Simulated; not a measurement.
# Tm2As2, RPBE: a self-consistent calculation at fixed positions

Program: an electronic-structure code (development build), plane waves with its own PAW datasets. The cell is disordered. It was generated, and needn't be a real material.

## Input

Lengths are in Å, energies in eV and positions fractional. Keys for the starting density, mixing and convergence are left out.

```yaml
crystal:
  lattice:
    - [4.693098, -0.052746, -1.190708]
    - [0.854348, 5.002701, -0.181468]
    - [-0.440441, 0.173655, 4.422463]
  atoms:
    - { symbol: Tm, position: [0.796566, 0.204599, 0.758431] }
    - { symbol: Tm, position: [0.091994, 0.658048, 0.488371] }
    - { symbol: As, position: [0.391165, 0.359006, 0.101247] }
    - { symbol: As, position: [0.488898, 0.86678, 0.059208] }
kpoints:
  mp_grid: { grid: [4, 4, 4], shift: [0.0, 0.5, 0.5] }
magnetization:
  spin_polarized: false
scf:
  occupations: { method: fermi_dirac }
  lower_state_search: "off"
hamiltonian:
  pseudopotentials: { kind: paw }
  xc: rpbe
basis:
  ecutwfc: 420
```

## Result

- Free energy: -35573.3707 eV per cell, -8893.3427 eV per atom (its zero depends on the PAW datasets)
- Energy extrapolated to zero smearing: -35573.0144 eV per cell
- Valence electrons: 76
- k-points at the start of the run: 32
- Spin: not polarised

Electrons near each atom are the smooth valence density's integral over a sphere (radii in Å: Tm 1.40, As 1.40). The spheres may overlap, only waves up to 11 Å⁻¹ are summed, and the values aren't ionic charges.

| Atom | Electrons |
|---|---|
| Tm 1 | 20.88 |
| Tm 2 | 20.89 |
| As 3 | 14.25 |
| As 4 | 14.13 |

Long-wave Fourier components of the smooth valence density, as its integral over the cell times exp(-iG·r), in electrons:

| h k l | d, Å | Re | Im |
|---|---|---|---|
| 0 1 0 | 5.007 | -4.72 | -2.76 |
| 1 0 0 | 4.489 | -0.74 | -0.95 |
| 0 0 1 | 4.177 | 3.53 | 5.54 |
| 1 0 -1 | 3.771 | -10.1 | -9.51 |
| 1 1 0 | 3.659 | 10.4 | 19.8 |
| 0 1 1 | 3.280 | 25.4 | -7.20 |
| 1 1 -1 | 3.168 | -9.66 | -34.1 |
| 0 1 -1 | 3.140 | -4.30 | -20.2 |
| 1 -1 0 | 3.096 | -25.5 | 7.44 |
| 1 -1 -1 | 2.877 | 22.1 | 26.5 |
| 1 0 1 | 2.639 | -44.2 | 14.3 |
| 0 2 0 | 2.503 | -20.3 | -2.94 |
| 1 1 1 | 2.466 | -0.36 | 2.62 |
| 1 2 0 | 2.360 | 0.33 | -34.1 |

This state isn't known to be the ground state.
